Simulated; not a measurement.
# S, r2SCAN: a self-consistent calculation at fixed positions

Program: an electronic-structure code (development build), plane waves with its own PAW datasets. The system is an isolated atom, molecule or cluster in a periodic box.

## Input

Lengths are in Å, energies in eV and positions fractional. Keys for the starting density, mixing and convergence are left out.

```yaml
crystal:
  lattice:
    - [10.670886, 0.0, 0.0]
    - [0.0, 10.540883, 0.0]
    - [0.0, 0.0, 11.195725]
  atoms:
    - { symbol: S, position: [0.311023, 0.978259, 0.274111] }
kpoints:
  mp_grid: { grid: [1, 1, 1], shift: [0.0, 0.0, 0.0] }
magnetization:
  spin_polarized: false
scf:
  occupations: { method: fermi_dirac }
  lower_state_search: "off"
hamiltonian:
  pseudopotentials: { kind: paw }
  xc: r2scan
basis:
  ecutwfc: 500
```

## Result

- Free energy: -901.7075 eV per cell, -901.7075 eV per atom (its zero depends on the PAW datasets)
- Energy extrapolated to zero smearing: -901.5165 eV per cell
- Valence electrons: 6
- k-points at the start of the run: 1
- Spin: not polarised

Electrons near each atom are the smooth valence density's integral over a sphere (radii in Å: S 1.32). The spheres may overlap, only waves up to 11 Å⁻¹ are summed, and the values aren't ionic charges.

| Atom | Electrons |
|---|---|
| S 1 | 4.69 |

Long-wave Fourier components of the smooth valence density, as its integral over the cell times exp(-iG·r), in electrons:

| h k l | d, Å | Re | Im |
|---|---|---|---|
| 0 0 1 | 11.196 | -0.85 | -5.55 |
| 1 0 0 | 10.671 | -2.09 | -5.17 |
| 0 1 0 | 10.541 | 5.52 | 0.76 |
| 1 0 1 | 7.724 | -4.49 | 2.66 |
| 1 0 -1 | 7.724 | 5.08 | -1.20 |
| 0 1 1 | 7.675 | -0.08 | -5.21 |
| 0 1 -1 | 7.675 | -1.48 | 5.00 |
| 1 1 0 | 7.499 | -1.27 | -5.02 |
| 1 -1 0 | 7.499 | -2.57 | -4.49 |
| 1 1 1 | 6.231 | -4.47 | 1.88 |
| 1 1 -1 | 6.231 | 4.83 | -0.46 |
| 1 -1 1 | 6.231 | -3.80 | 3.02 |
| 1 -1 -1 | 6.231 | 4.53 | -1.75 |
| 0 0 2 | 5.598 | -4.41 | 1.38 |

This state isn't known to be the ground state.
